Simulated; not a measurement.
# PrP3Zn4, r2SCAN +U: a self-consistent calculation at fixed positions

Program: an electronic-structure code (development build), plane waves with its own PAW datasets. The cell is a known structure type with other elements put in, then strained and with its atoms displaced. It was generated, and needn't be a real material.

## Input

Lengths are in Å, energies in eV and positions fractional. Keys for the starting density, mixing and convergence are left out.

```yaml
crystal:
  lattice:
    - [4.066376, -0.082181, 0.065271]
    - [-0.082181, 4.045324, -0.048039]
    - [0.165085, -0.121501, 10.168605]
  atoms:
    - { symbol: Pr, position: [0.986539, 0.978058, 0.50366] }
    - { symbol: P, position: [0.475685, 0.50772, 0.282343] }
    - { symbol: P, position: [0.505036, 0.494684, 0.710974] }
    - { symbol: P, position: [0.975863, 0.971656, 0.997704] }
    - { symbol: Zn, position: [0.986441, 0.52164, 0.149462] }
    - { symbol: Zn, position: [0.498366, 0.006703, 0.153075] }
    - { symbol: Zn, position: [0.980209, 0.508533, 0.84875] }
    - { symbol: Zn, position: [0.500815, 0.998547, 0.845932] }
kpoints:
  mp_grid: { grid: [5, 5, 2], shift: [0.5, 0.5, 0.0] }
magnetization:
  spin_polarized: false
scf:
  occupations: { method: fermi_dirac }
hamiltonian:
  pseudopotentials: { kind: paw }
  xc: r2scan
  hubbard:
    projectors: all-electron-ortho-atomic
    sites: [{ species: Pr, l: f, u_eff: 3.98 }]
basis:
  ecutwfc: 500
```

## Result

- Free energy: -22528.4495 eV per cell, -2816.0562 eV per atom (its zero depends on the PAW datasets)
- Energy extrapolated to zero smearing: -22528.3757 eV per cell
- Valence electrons: 76
- k-points at the start of the run: 26
- Spin: not polarised

Electrons near each atom are the smooth valence density's integral over a sphere (radii in Å: Pr 1.40, P 1.39, Zn 1.40). The spheres may overlap, only waves up to 11 Å⁻¹ are summed, and the values aren't ionic charges.

| Atom | Electrons |
|---|---|
| Pr 1 | 10.21 |
| P 2 | 4.54 |
| P 3 | 4.53 |
| P 4 | 4.73 |
| Zn 5 | 11.36 |
| Zn 6 | 11.36 |
| Zn 7 | 11.36 |
| Zn 8 | 11.34 |

Eigenvalues of the Hubbard occupation matrices (for one spin):

- Pr 1 4f: 0.00 0.00 0.00 0.01 0.02 0.04 0.99

Long-wave Fourier components of the smooth valence density, as its integral over the cell times exp(-iG·r), in electrons:

| h k l | d, Å | Re | Im |
|---|---|---|---|
| 0 0 1 | 10.163 | 17.3 | 0.42 |
| 0 0 2 | 5.081 | -7.43 | -0.72 |
| 1 0 0 | 4.062 | 4.56 | 2.72 |
| 0 1 0 | 4.042 | 4.65 | 3.15 |
| 1 0 1 | 3.814 | -4.05 | 1.19 |
| 0 1 -1 | 3.786 | -3.96 | 0.20 |
| 1 0 -1 | 3.732 | -2.12 | 0.78 |
| 0 1 1 | 3.727 | -3.10 | 0.51 |
| 0 0 3 | 3.388 | -36.0 | 0.30 |
| 1 0 2 | 3.223 | 12.3 | 0.39 |
| 0 1 -2 | 3.199 | 10.8 | 0.87 |
| 0 1 2 | 3.129 | 10.8 | 0.63 |
| 1 0 -2 | 3.125 | 12.3 | 0.57 |
| 1 -1 0 | 2.924 | -22.7 | -3.72 |

This state isn't known to be the ground state.
